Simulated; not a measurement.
# SnSe4Cu2Zn, r2SCAN: a self-consistent calculation at fixed positions

Program: an electronic-structure code (development build), plane waves with its own PAW datasets. The cell is strained, with displaced atoms. It was generated, and needn't be a real material.

## Input

Lengths are in Å, energies in eV and positions fractional. Keys for the starting density, mixing and convergence are left out.

```yaml
crystal:
  lattice:
    - [-0.063313, 5.777944, 0.00948]
    - [5.485033, -0.063313, -0.046713]
    - [2.757415, 2.847867, -5.464672]
  atoms:
    - { symbol: Sn, position: [0.532283, 0.512474, 0.973741] }
    - { symbol: Se, position: [0.636552, 0.627458, 0.313885] }
    - { symbol: Se, position: [0.314603, 0.86855, 0.765731] }
    - { symbol: Se, position: [0.100111, 0.084856, 0.245725] }
    - { symbol: Se, position: [0.912817, 0.401267, 0.741279] }
    - { symbol: Cu, position: [0.813552, 0.300557, 0.463749] }
    - { symbol: Cu, position: [0.222618, 0.701094, 0.530065] }
    - { symbol: Zn, position: [0.070646, 0.04671, 0.953281] }
kpoints:
  mp_grid: { grid: [4, 4, 4], shift: [0.0, 0.0, 0.0] }
magnetization:
  spin_polarized: false
scf:
  occupations: { method: fermi_dirac }
  lower_state_search: "off"
hamiltonian:
  pseudopotentials: { kind: paw }
  xc: r2scan
basis:
  ecutwfc: 500
```

## Result

- Free energy: -44539.2043 eV per cell, -5567.4005 eV per atom (its zero depends on the PAW datasets)
- Energy extrapolated to zero smearing: -44539.1891 eV per cell
- Valence electrons: 128
- k-points at the start of the run: 36
- Spin: not polarised

Electrons near each atom are the smooth valence density's integral over a sphere (radii in Å: Sn 1.40, Se 1.40, Cu 1.40, Zn 1.40). The spheres may overlap, only waves up to 11 Å⁻¹ are summed, and the values aren't ionic charges.

| Atom | Electrons |
|---|---|
| Sn 1 | 12.21 |
| Se 2 | 15.18 |
| Se 3 | 15.44 |
| Se 4 | 15.29 |
| Se 5 | 15.86 |
| Cu 6 | 18.66 |
| Cu 7 | 19.29 |
| Zn 8 | 12.05 |

Long-wave Fourier components of the smooth valence density, as its integral over the cell times exp(-iG·r), in electrons:

| h k l | d, Å | Re | Im |
|---|---|---|---|
| 0 0 1 | 5.445 | -17.1 | 5.18 |
| 1 0 0 | 5.110 | 16.5 | -6.49 |
| 1 0 1 | 5.097 | 6.14 | -3.34 |
| 0 1 1 | 4.931 | 8.44 | -8.29 |
| 0 1 0 | 4.864 | -11.1 | 2.90 |
| 1 -1 0 | 4.022 | -12.4 | -4.45 |
| 1 1 1 | 3.933 | -10.2 | -2.00 |
| 1 -1 -1 | 3.258 | 39.8 | 34.1 |
| 1 -1 1 | 3.213 | 43.0 | -45.1 |
| 1 1 2 | 3.204 | 51.1 | 36.1 |
| 1 1 0 | 3.173 | 42.7 | -53.4 |
| 1 0 -1 | 3.078 | -18.7 | -8.50 |
| 1 0 2 | 3.070 | -16.3 | -2.20 |
| 0 1 2 | 3.051 | -7.60 | -4.55 |

This state isn't known to be the ground state.
